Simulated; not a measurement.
# Lu2O2I2, PBE: a self-consistent calculation at fixed positions

Program: an electronic-structure code (development build), plane waves with its own PAW datasets. The cell is disordered. It was generated, and needn't be a real material.

## Input

Lengths are in Å, energies in eV and positions fractional. Keys for the starting density, mixing and convergence are left out.

```yaml
crystal:
  lattice:
    - [4.386575, -0.031944, -0.45076]
    - [0.23319, 6.774172, -0.871357]
    - [0.408966, 0.396461, 5.145783]
  atoms:
    - { symbol: Lu, position: [0.535204, 0.499194, 0.418565] }
    - { symbol: Lu, position: [0.935649, 0.122406, 0.768812] }
    - { symbol: O, position: [0.424565, 0.359702, 0.907668] }
    - { symbol: O, position: [0.033767, 0.755078, 0.513242] }
    - { symbol: I, position: [0.352108, 0.96597, 0.258326] }
    - { symbol: I, position: [0.9595, 0.654639, 0.962762] }
kpoints:
  mp_grid: { grid: [4, 3, 4], shift: [0.0, 0.0, 0.5] }
magnetization:
  spin_polarized: false
scf:
  occupations: { method: fermi_dirac }
  lower_state_search: "off"
hamiltonian:
  pseudopotentials: { kind: paw }
  xc: pbe
basis:
  ecutwfc: 420
```

## Result

- Free energy: -45624.5283 eV per cell, -7604.0880 eV per atom (its zero depends on the PAW datasets)
- Energy extrapolated to zero smearing: -45624.4658 eV per cell
- Valence electrons: 96
- k-points at the start of the run: 24
- Spin: not polarised

Electrons near each atom are the smooth valence density's integral over a sphere (radii in Å: Lu 1.40, O 0.95, I 1.40). The spheres may overlap, only waves up to 11 Å⁻¹ are summed, and the values aren't ionic charges.

| Atom | Electrons |
|---|---|
| Lu 1 | 22.49 |
| Lu 2 | 22.51 |
| O 3 | 5.42 |
| O 4 | 5.45 |
| I 5 | 15.04 |
| I 6 | 15.05 |

Long-wave Fourier components of the smooth valence density, as its integral over the cell times exp(-iG·r), in electrons:

| h k l | d, Å | Re | Im |
|---|---|---|---|
| 0 1 0 | 6.821 | -3.66 | 1.12 |
| 0 0 1 | 5.170 | -4.00 | 3.51 |
| 1 0 0 | 4.405 | 4.10 | 1.78 |
| 0 1 -1 | 4.217 | -7.40 | -8.04 |
| 0 1 1 | 4.030 | 23.9 | 7.78 |
| 1 1 0 | 3.768 | 24.8 | -4.05 |
| 1 -1 0 | 3.637 | 16.6 | -12.5 |
| 0 2 0 | 3.410 | 19.1 | -18.8 |
| 1 0 -1 | 3.390 | 33.3 | -32.8 |
| 1 0 1 | 3.318 | 6.49 | 31.7 |
| 1 1 -1 | 3.112 | -11.1 | -2.03 |
| 1 -1 1 | 2.985 | -32.7 | 6.60 |
| 1 1 1 | 2.982 | -29.2 | 19.5 |
| 1 -1 -1 | 2.965 | 8.16 | -8.16 |

This state isn't known to be the ground state.
